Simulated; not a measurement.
# SrAs, r2SCAN: a self-consistent calculation at fixed positions

Program: an electronic-structure code (development build), plane waves with its own PAW datasets. The system is an isolated atom, molecule or cluster in a periodic box.

## Input

Lengths are in Å, energies in eV and positions fractional. Keys for the starting density, mixing and convergence are left out.

```yaml
crystal:
  lattice:
    - [9.494832, 0.0, 0.0]
    - [0.0, 14.375543, 0.0]
    - [0.0, 0.0, 15.287418]
  atoms:
    - { symbol: Sr, position: [0.584918, 0.527178, 0.031907] }
    - { symbol: As, position: [0.593658, 0.356881, 0.247506] }
kpoints:
  mp_grid: { grid: [1, 1, 1], shift: [0.0, 0.0, 0.0] }
magnetization:
  spin_polarized: false
scf:
  occupations: { method: fermi_dirac }
  lower_state_search: "off"
hamiltonian:
  pseudopotentials: { kind: paw }
  xc: r2scan
basis:
  ecutwfc: 500
```

## Result

- Free energy: -8414.4920 eV per cell, -4207.2460 eV per atom (its zero depends on the PAW datasets)
- Energy extrapolated to zero smearing: -8414.2947 eV per cell
- Valence electrons: 25
- k-points at the start of the run: 1
- Spin: not polarised

Electrons near each atom are the smooth valence density's integral over a sphere (radii in Å: Sr 1.40, As 1.40). The spheres may overlap, only waves up to 11 Å⁻¹ are summed, and the values aren't ionic charges.

| Atom | Electrons |
|---|---|
| Sr 1 | 7.84 |
| As 2 | 13.53 |

Long-wave Fourier components of the smooth valence density, as its integral over the cell times exp(-iG·r), in electrons:

| h k l | d, Å | Re | Im |
|---|---|---|---|
| 0 0 1 | 15.287 | 9.26 | -16.9 |
| 0 1 0 | 14.376 | -18.4 | -10.2 |
| 0 1 1 | 10.473 | -19.8 | 12.1 |
| 0 1 -1 | 10.473 | 2.62 | -9.66 |
| 1 0 0 | 9.495 | -19.5 | 12.5 |
| 1 0 1 | 8.066 | 1.55 | 17.6 |
| 1 0 -1 | 8.066 | -16.0 | -9.01 |
| 1 1 0 | 7.923 | 19.8 | -1.02 |
| 1 -1 0 | 7.923 | 8.93 | -17.1 |
| 0 0 2 | 7.644 | -6.65 | -3.71 |
| 0 2 0 | 7.188 | 4.47 | 11.0 |
| 1 1 1 | 7.034 | 9.41 | -19.5 |
| 1 1 -1 | 7.034 | 2.97 | 9.54 |
| 1 -1 1 | 7.034 | -7.17 | -5.70 |

This state isn't known to be the ground state.
